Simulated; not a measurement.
# MgAlF5, PBE: a self-consistent calculation at fixed positions

Program: an electronic-structure code (development build), plane waves with its own PAW datasets. The cell is strained, with displaced atoms. It was generated, and needn't be a real material.

## Input

Lengths are in Å, energies in eV and positions fractional. Keys for the starting density, mixing and convergence are left out.

```yaml
crystal:
  lattice:
    - [0.031816, -0.021579, 3.604078]
    - [3.813537, -3.185946, 1.853318]
    - [3.72394, 3.117361, -1.788052]
  atoms:
    - { symbol: Mg, position: [0.009513, 0.992221, 0.01509] }
    - { symbol: Al, position: [0.974168, 0.542916, 0.508389] }
    - { symbol: F, position: [0.920338, 0.765496, 0.753662] }
    - { symbol: F, position: [0.973839, 0.291375, 0.244472] }
    - { symbol: F, position: [0.446696, 0.512667, 0.496574] }
    - { symbol: F, position: [0.72281, 0.809292, 0.211753] }
    - { symbol: F, position: [0.287614, 0.211792, 0.775224] }
kpoints:
  mp_grid: { grid: [6, 4, 4], shift: [0.5, 0.5, 0.0] }
magnetization:
  spin_polarized: false
scf:
  occupations: { method: fermi_dirac }
  lower_state_search: "off"
hamiltonian:
  pseudopotentials: { kind: paw }
  xc: pbe
basis:
  ecutwfc: 420
```

## Result

- Free energy: -6512.9920 eV per cell, -930.4274 eV per atom (its zero depends on the PAW datasets)
- Energy extrapolated to zero smearing: -6512.9920 eV per cell
- Valence electrons: 48
- k-points at the start of the run: 48
- Spin: not polarised

Electrons near each atom are the smooth valence density's integral over a sphere (radii in Å: Mg 1.40, Al 1.40, F 0.96). The spheres may overlap, only waves up to 11 Å⁻¹ are summed, and the values aren't ionic charges.

| Atom | Electrons |
|---|---|
| Mg 1 | 9.32 |
| Al 2 | 4.54 |
| F 3 | 6.81 |
| F 4 | 6.75 |
| F 5 | 6.84 |
| F 6 | 6.80 |
| F 7 | 6.75 |

Long-wave Fourier components of the smooth valence density, as its integral over the cell times exp(-iG·r), in electrons:

| h k l | d, Å | Re | Im |
|---|---|---|---|
| 0 1 0 | 4.868 | 3.38 | 1.06 |
| 0 0 1 | 4.782 | 3.40 | -0.75 |
| 0 1 1 | 3.768 | 14.4 | 0.85 |
| 1 1 0 | 3.273 | -1.95 | 2.17 |
| 1 0 -1 | 3.229 | 2.84 | 3.54 |
| 1 1 -1 | 3.142 | 9.52 | 1.31 |
| 0 1 -1 | 3.140 | 14.4 | -0.68 |
| 1 0 0 | 3.110 | 10.5 | 1.46 |
| 1 2 0 | 2.442 | -11.2 | 0.18 |
| 0 2 0 | 2.434 | -5.50 | 4.16 |
| 1 1 1 | 2.405 | -8.26 | -3.44 |
| 1 -1 -1 | 2.392 | -9.09 | -6.46 |
| 0 0 2 | 2.391 | -7.10 | -1.84 |
| 1 0 -2 | 2.385 | -8.74 | -3.28 |

This state isn't known to be the ground state.
